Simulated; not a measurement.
# MoPt3, a composed functional: a self-consistent calculation at fixed positions

Program: an electronic-structure code (development build), plane waves with its own PAW datasets. The cell is a known structure type with other elements put in, then strained and with its atoms displaced. It was generated, and needn't be a real material.

## Input

Lengths are in Å, energies in eV and positions fractional. Keys for the starting density, mixing and convergence are left out.

```yaml
crystal:
  lattice:
    - [3.93036, 0.007387, -0.004119]
    - [0.007387, 3.93549, 0.005597]
    - [-0.004119, 0.005597, 3.923829]
  atoms:
    - { symbol: Mo, position: [0.005033, 0.023978, 0.997048] }
    - { symbol: Pt, position: [0.994953, 0.500898, 0.499908] }
    - { symbol: Pt, position: [0.481393, 0.937363, 0.545275] }
    - { symbol: Pt, position: [0.496327, 0.531373, 0.974746] }
kpoints:
  mp_grid: { grid: [5, 5, 5], shift: [0.0, 0.5, 0.0] }
magnetization:
  spin_polarized: false
scf:
  occupations: { method: fermi_dirac, width: 0.0174 }
  lower_state_search: "off"
hamiltonian:
  pseudopotentials: { kind: paw }
  xc: { exchange: r2scan, correlation: pbesol }
basis:
  ecutwfc: 500
```

## Result

- Free energy: -42625.0772 eV per cell, -10656.2693 eV per atom (its zero depends on the PAW datasets)
- Energy extrapolated to zero smearing: -42625.0747 eV per cell
- Valence electrons: 68
- k-points at the start of the run: 63
- Spin: not polarised

Electrons near each atom are the smooth valence density's integral over a sphere (radii in Å: Mo 1.40, Pt 1.40). The spheres may overlap, only waves up to 11 Å⁻¹ are summed, and the values aren't ionic charges.

| Atom | Electrons |
|---|---|
| Mo 1 | 12.67 |
| Pt 2 | 17.27 |
| Pt 3 | 17.45 |
| Pt 4 | 17.40 |

Long-wave Fourier components of the smooth valence density, as its integral over the cell times exp(-iG·r), in electrons:

| h k l | d, Å | Re | Im |
|---|---|---|---|
| 0 1 0 | 3.936 | -4.48 | 6.30 |
| 1 0 0 | 3.930 | -3.53 | -1.75 |
| 0 0 1 | 3.924 | -3.25 | 6.00 |
| 1 1 0 | 2.786 | -2.03 | -8.26 |
| 0 1 1 | 2.783 | -3.03 | -1.63 |
| 1 0 -1 | 2.780 | -3.77 | 4.64 |
| 1 -1 0 | 2.776 | -2.95 | 5.41 |
| 0 1 -1 | 2.775 | -0.29 | -4.08 |
| 1 0 1 | 2.774 | -3.03 | -3.92 |
| 1 1 1 | 2.272 | 28.6 | 0.96 |
| 1 1 -1 | 2.271 | 25.9 | 2.16 |
| 1 -1 -1 | 2.270 | 28.8 | 1.38 |
| 1 -1 1 | 2.262 | 26.9 | -0.23 |
| 0 2 0 | 1.968 | 20.3 | 0.70 |

This state isn't known to be the ground state.
